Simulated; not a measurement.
# O6Ti2La2, r2SCAN +U: a self-consistent calculation at fixed positions

Program: an electronic-structure code (development build), plane waves with its own PAW datasets. The cell matches entry 4124868 of the Crystallography Open Database, at 1.032 times its volume per atom.

## Input

Lengths are in Å, energies in eV and positions fractional. Keys for the starting density, mixing and convergence are left out.

```yaml
crystal:
  lattice:
    - [7.92165381, 0.0, 0.0]
    - [0.0, 3.96082691, 0.0]
    - [0.0, 0.0, 3.96082691]
  atoms:
    - { symbol: O, position: [0.25, 0.5, 0.0], spin: 0.0 }
    - { symbol: O, position: [0.75, 0.5, 0.0], spin: 0.0 }
    - { symbol: O, position: [0.0, 0.5, 0.5], spin: 0.0 }
    - { symbol: O, position: [0.5, 0.5, 0.5], spin: 0.0 }
    - { symbol: O, position: [0.25, 0.0, 0.5], spin: 0.0 }
    - { symbol: O, position: [0.75, 0.0, 0.5], spin: 0.0 }
    - { symbol: Ti, position: [0.25, 0.5, 0.5], spin: 1.0 }
    - { symbol: Ti, position: [0.75, 0.5, 0.5], spin: -1.0 }
    - { symbol: La, position: [0.0, 0.0, 0.0], spin: 0.0 }
    - { symbol: La, position: [0.5, 0.0, 0.0], spin: 0.0 }
kpoints:
  mp_grid: { grid: [3, 5, 5], shift: [0.0, 0.5, 0.5] }
magnetization:
  spin_polarized: true
scf:
  occupations: { method: fermi_dirac }
hamiltonian:
  pseudopotentials: { kind: paw }
  xc: r2scan
  hubbard:
    projectors: all-electron-ortho-atomic
    sites: [{ species: Ti, l: d, u: 3.82, j: 0.66 }]
basis:
  ecutwfc: 500
```

## Result

- Free energy: -20963.8720 eV per cell, -2096.3872 eV per atom (its zero depends on the PAW datasets)
- Energy extrapolated to zero smearing: -20963.8604 eV per cell
- Valence electrons: 82
- k-points at the start of the run: 38 (the crystal's symmetry wasn't imposed)
- Spin: collinear
- Total spin moment of the cell: about 0.0 μB

Electrons near each atom are the smooth valence density's integral over a sphere (radii in Å: O 0.95, Ti 1.40, La 1.40). The spheres may overlap, only waves up to 11 Å⁻¹ are summed, and the values aren't ionic charges. The spin moments are the program's own, from other spheres that don't overlap.

| Atom | Electrons | Spin moment, μB |
|---|---|---|
| O 1 | 5.79 | 0.00 |
| O 2 | 5.79 | 0.00 |
| O 3 | 5.79 | 0.00 |
| O 4 | 5.79 | 0.00 |
| O 5 | 5.79 | 0.00 |
| O 6 | 5.79 | 0.00 |
| Ti 7 | 11.96 | 0.63 |
| Ti 8 | 11.96 | -0.63 |
| La 9 | 8.04 | 0.00 |
| La 10 | 8.04 | 0.00 |

Long-wave Fourier components of the smooth valence density, as its integral over the cell times exp(-iG·r), in electrons:

| h k l | d, Å | Re | Im |
|---|---|---|---|
| 0 0 1 | 3.961 | -16.2 | 0.00 |
| 0 1 0 | 3.961 | -16.2 | 0.00 |
| 2 0 0 | 3.961 | -16.1 | 0.00 |
| 0 1 1 | 2.801 | 12.0 | 0.00 |
| 0 1 -1 | 2.801 | 12.0 | 0.00 |
| 2 0 1 | 2.801 | 12.0 | 0.00 |
| 2 0 -1 | 2.801 | 12.0 | 0.00 |
| 2 1 0 | 2.801 | 12.0 | 0.00 |
| 2 -1 0 | 2.801 | 12.0 | 0.00 |
| 1 1 1 | 2.641 | 0.00 | 0.16 |
| 1 1 -1 | 2.641 | 0.00 | -0.16 |
| 1 -1 1 | 2.641 | 0.00 | -0.16 |
| 1 -1 -1 | 2.641 | 0.00 | 0.16 |
| 2 1 1 | 2.287 | 14.9 | 0.00 |

This state isn't known to be the ground state.
